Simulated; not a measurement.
# SrSe2O6, r2SCAN: a self-consistent calculation at fixed positions

Program: an electronic-structure code (development build), plane waves with its own PAW datasets. The cell is a crystal's, with a point defect. It was generated, and needn't be a real material.

## Input

Lengths are in Å, energies in eV and positions fractional. Keys for the starting density, mixing and convergence are left out.

```yaml
crystal:
  lattice:
    - [6.593222, -0.010603, -0.02919]
    - [-0.008835, 5.435825, -0.009585]
    - [-1.357198, -0.00529, 4.211805]
  atoms:
    - { symbol: Sr, position: [0.715279, 0.251583, 0.349361] }
    - { symbol: Se, position: [0.157892, 0.263221, 0.051364] }
    - { symbol: Se, position: [0.842549, 0.749896, 0.930578] }
    - { symbol: O, position: [0.109795, 0.244787, 0.67839] }
    - { symbol: O, position: [0.888757, 0.748242, 0.324344] }
    - { symbol: O, position: [0.323774, 0.484008, 0.182357] }
    - { symbol: O, position: [0.669198, 0.977779, 0.821931] }
    - { symbol: O, position: [0.672065, 0.500571, 0.826945] }
    - { symbol: O, position: [0.33008, 0.013271, 0.17591] }
kpoints:
  mp_grid: { grid: [3, 4, 4], shift: [0.0, 0.0, 0.5] }
magnetization:
  spin_polarized: false
scf:
  occupations: { method: fermi_dirac }
  lower_state_search: "off"
hamiltonian:
  pseudopotentials: { kind: paw }
  xc: r2scan
basis:
  ecutwfc: 500
```

## Result

- Free energy: -17916.0802 eV per cell, -1990.6756 eV per atom (its zero depends on the PAW datasets)
- Energy extrapolated to zero smearing: -17915.9548 eV per cell
- Valence electrons: 78
- k-points at the start of the run: 24
- Spin: not polarised

Electrons near each atom are the smooth valence density's integral over a sphere (radii in Å: Sr 1.40, Se 1.40, O 0.95). The spheres may overlap, only waves up to 11 Å⁻¹ are summed, and the values aren't ionic charges.

| Atom | Electrons |
|---|---|
| Sr 1 | 7.97 |
| Se 2 | 17.47 |
| Se 3 | 16.94 |
| O 4 | 5.85 |
| O 5 | 5.73 |
| O 6 | 5.77 |
| O 7 | 5.76 |
| O 8 | 5.70 |
| O 9 | 5.57 |

Long-wave Fourier components of the smooth valence density, as its integral over the cell times exp(-iG·r), in electrons:

| h k l | d, Å | Re | Im |
|---|---|---|---|
| 1 0 0 | 6.266 | 11.7 | 7.55 |
| 0 1 0 | 5.436 | -1.14 | -7.42 |
| 0 0 1 | 4.206 | 23.9 | -3.76 |
| 1 0 -1 | 4.138 | 18.7 | -5.60 |
| 1 -1 0 | 4.115 | 21.9 | -0.79 |
| 1 1 0 | 4.098 | -23.2 | 2.07 |
| 0 1 -1 | 3.332 | 4.50 | 1.77 |
| 0 1 1 | 3.321 | -6.28 | 3.06 |
| 1 1 -1 | 3.294 | -22.7 | 4.17 |
| 1 -1 -1 | 3.291 | 20.6 | -3.73 |
| 2 0 0 | 3.133 | -21.6 | -2.17 |
| 1 0 1 | 3.077 | -7.28 | -1.51 |
| 2 0 -1 | 2.999 | -22.8 | -2.85 |
| 2 -1 0 | 2.720 | 27.8 | -3.14 |

This state isn't known to be the ground state.
